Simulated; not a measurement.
# F6BaPb, a composed functional: a self-consistent calculation at fixed positions

Program: an electronic-structure code (development build), plane waves with its own PAW datasets. The cell is strained, with displaced atoms. It was generated, and needn't be a real material.

## Input

Lengths are in Å, energies in eV and positions fractional. Keys for the starting density, mixing and convergence are left out.

```yaml
crystal:
  lattice:
    - [4.908091, 0.006329, 0.00613]
    - [-0.577404, 4.84651, -0.034025]
    - [-0.578505, -0.688008, 4.842354]
  atoms:
    - { symbol: F, position: [0.276906, 0.373899, 0.88086] }
    - { symbol: F, position: [0.893248, 0.336767, 0.29906] }
    - { symbol: F, position: [0.229205, 0.800078, 0.268829] }
    - { symbol: F, position: [0.745534, 0.753146, 0.112957] }
    - { symbol: F, position: [0.754955, 0.186793, 0.710833] }
    - { symbol: F, position: [0.124704, 0.672735, 0.70582] }
    - { symbol: Ba, position: [0.473285, 0.4857, 0.542214] }
    - { symbol: Pb, position: [0.993596, 0.952299, 0.053472] }
kpoints:
  mp_grid: { grid: [4, 4, 4], shift: [0.5, 0.5, 0.0] }
magnetization:
  spin_polarized: false
scf:
  occupations: { method: fermi_dirac }
  lower_state_search: "off"
hamiltonian:
  pseudopotentials: { kind: paw }
  xc: { exchange: r2scan, correlation: pbe }
basis:
  ecutwfc: 500
```

## Result

- Free energy: -22736.8491 eV per cell, -2842.1061 eV per atom (its zero depends on the PAW datasets)
- Energy extrapolated to zero smearing: -22736.8491 eV per cell
- Valence electrons: 66
- k-points at the start of the run: 32
- Spin: not polarised

Electrons near each atom are the smooth valence density's integral over a sphere (radii in Å: F 0.96, Ba 1.40, Pb 1.40). The spheres may overlap, only waves up to 11 Å⁻¹ are summed, and the values aren't ionic charges.

| Atom | Electrons |
|---|---|
| F 1 | 6.77 |
| F 2 | 6.72 |
| F 3 | 6.92 |
| F 4 | 7.21 |
| F 5 | 6.72 |
| F 6 | 6.78 |
| Ba 7 | 7.63 |
| Pb 8 | 13.88 |

Long-wave Fourier components of the smooth valence density, as the integral over the cell of the density times exp(-iG·r), in electrons:

| h k l | d, Å | Re | Im |
|---|---|---|---|
| 0 0 1 | 4.838 | 7.21 | -1.51 |
| 1 0 0 | 4.830 | 13.6 | -1.04 |
| 0 1 0 | 4.795 | -2.80 | 4.45 |
| 0 1 -1 | 3.688 | 1.52 | 11.1 |
| 1 0 -1 | 3.673 | 4.95 | 6.12 |
| 1 -1 0 | 3.658 | 1.65 | 2.12 |
| 1 0 1 | 3.210 | 11.7 | -4.69 |
| 1 1 0 | 3.195 | 15.6 | 8.93 |
| 0 1 1 | 3.179 | 17.1 | -1.01 |
| 1 -1 1 | 2.933 | 11.9 | -1.92 |
| 1 1 -1 | 2.929 | 9.91 | 4.06 |
| 1 -1 -1 | 2.902 | 19.2 | 2.09 |
| 1 1 1 | 2.463 | -18.6 | 4.46 |
| 0 0 2 | 2.419 | -9.37 | -5.58 |

This state isn't known to be the ground state.
